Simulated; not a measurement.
# Nd6Mg6, PBE: a self-consistent calculation at fixed positions

Program: an electronic-structure code (development build), plane waves with its own PAW datasets. The cell is a known structure type with other elements put in, then strained and with its atoms displaced. It was generated, and needn't be a real material.

## Input

Lengths are in Å, energies in eV and positions fractional. Keys for the starting density, mixing and convergence are left out.

```yaml
crystal:
  lattice:
    - [5.959894, 5.926302, 0.005701]
    - [5.988623, -5.95519, -0.004134]
    - [-0.000531, -0.003351, -4.034406]
  atoms:
    - { symbol: Nd, position: [0.685223, 0.977161, 0.760916] }
    - { symbol: Nd, position: [0.316336, 0.027548, 0.243468] }
    - { symbol: Nd, position: [0.974341, 0.686153, 0.239072] }
    - { symbol: Nd, position: [0.020429, 0.312933, 0.748606] }
    - { symbol: Nd, position: [0.334671, 0.657653, 0.735704] }
    - { symbol: Nd, position: [0.665745, 0.33898, 0.267202] }
    - { symbol: Mg, position: [0.064333, 0.933623, 0.735478] }
    - { symbol: Mg, position: [0.948125, 0.055371, 0.26199] }
    - { symbol: Mg, position: [0.3984, 0.273783, 0.758097] }
    - { symbol: Mg, position: [0.606698, 0.713515, 0.240144] }
    - { symbol: Mg, position: [0.278862, 0.407102, 0.263727] }
    - { symbol: Mg, position: [0.722639, 0.601452, 0.704452] }
kpoints:
  mp_grid: { grid: [2, 2, 5], shift: [0.0, 0.5, 0.5] }
magnetization:
  spin_polarized: false
scf:
  occupations: { method: fermi_dirac }
  lower_state_search: "off"
hamiltonian:
  pseudopotentials: { kind: paw }
  xc: pbe
basis:
  ecutwfc: 420
```

## Result

- Free energy: -55512.9104 eV per cell, -4626.0759 eV per atom (its zero depends on the PAW datasets)
- Energy extrapolated to zero smearing: -55511.1397 eV per cell
- Valence electrons: 144
- k-points at the start of the run: 10
- Spin: not polarised

Electrons near each atom are the smooth valence density's integral over a sphere (radii in Å: Nd 1.40, Mg 1.40). The spheres may overlap, only waves up to 11 Å⁻¹ are summed, and the values aren't ionic charges.

| Atom | Electrons |
|---|---|
| Nd 1 | 11.61 |
| Nd 2 | 11.63 |
| Nd 3 | 11.64 |
| Nd 4 | 11.62 |
| Nd 5 | 11.63 |
| Nd 6 | 11.63 |
| Mg 7 | 9.34 |
| Mg 8 | 9.34 |
| Mg 9 | 9.29 |
| Mg 10 | 9.31 |
| Mg 11 | 9.30 |
| Mg 12 | 9.34 |

Long-wave Fourier components of the smooth valence density, as the integral over the cell of the density times exp(-iG·r), in electrons:

| h k l | d, Å | Re | Im |
|---|---|---|---|
| 0 1 0 | 8.445 | 0.00 | 0.35 |
| 1 0 0 | 8.405 | 1.42 | 0.04 |
| 1 1 0 | 5.974 | 1.07 | 0.19 |
| 1 -1 0 | 5.941 | 17.8 | -1.47 |
| 0 2 0 | 4.223 | -0.87 | -1.47 |
| 2 0 0 | 4.202 | -2.84 | -0.22 |
| 0 0 1 | 4.034 | -3.71 | -0.29 |
| 1 2 0 | 3.782 | 12.4 | 0.58 |
| 2 1 0 | 3.771 | 16.1 | -1.31 |
| 1 -2 0 | 3.765 | 0.96 | -2.82 |
| 2 -1 0 | 3.754 | 1.97 | 0.17 |
| 0 1 1 | 3.642 | 2.08 | 0.57 |
| 1 0 -1 | 3.639 | -1.91 | -1.03 |
| 0 1 -1 | 3.639 | 2.97 | -1.01 |

This state isn't known to be the ground state. Spin polarisation was switched off, and a magnetic state may lie much lower.
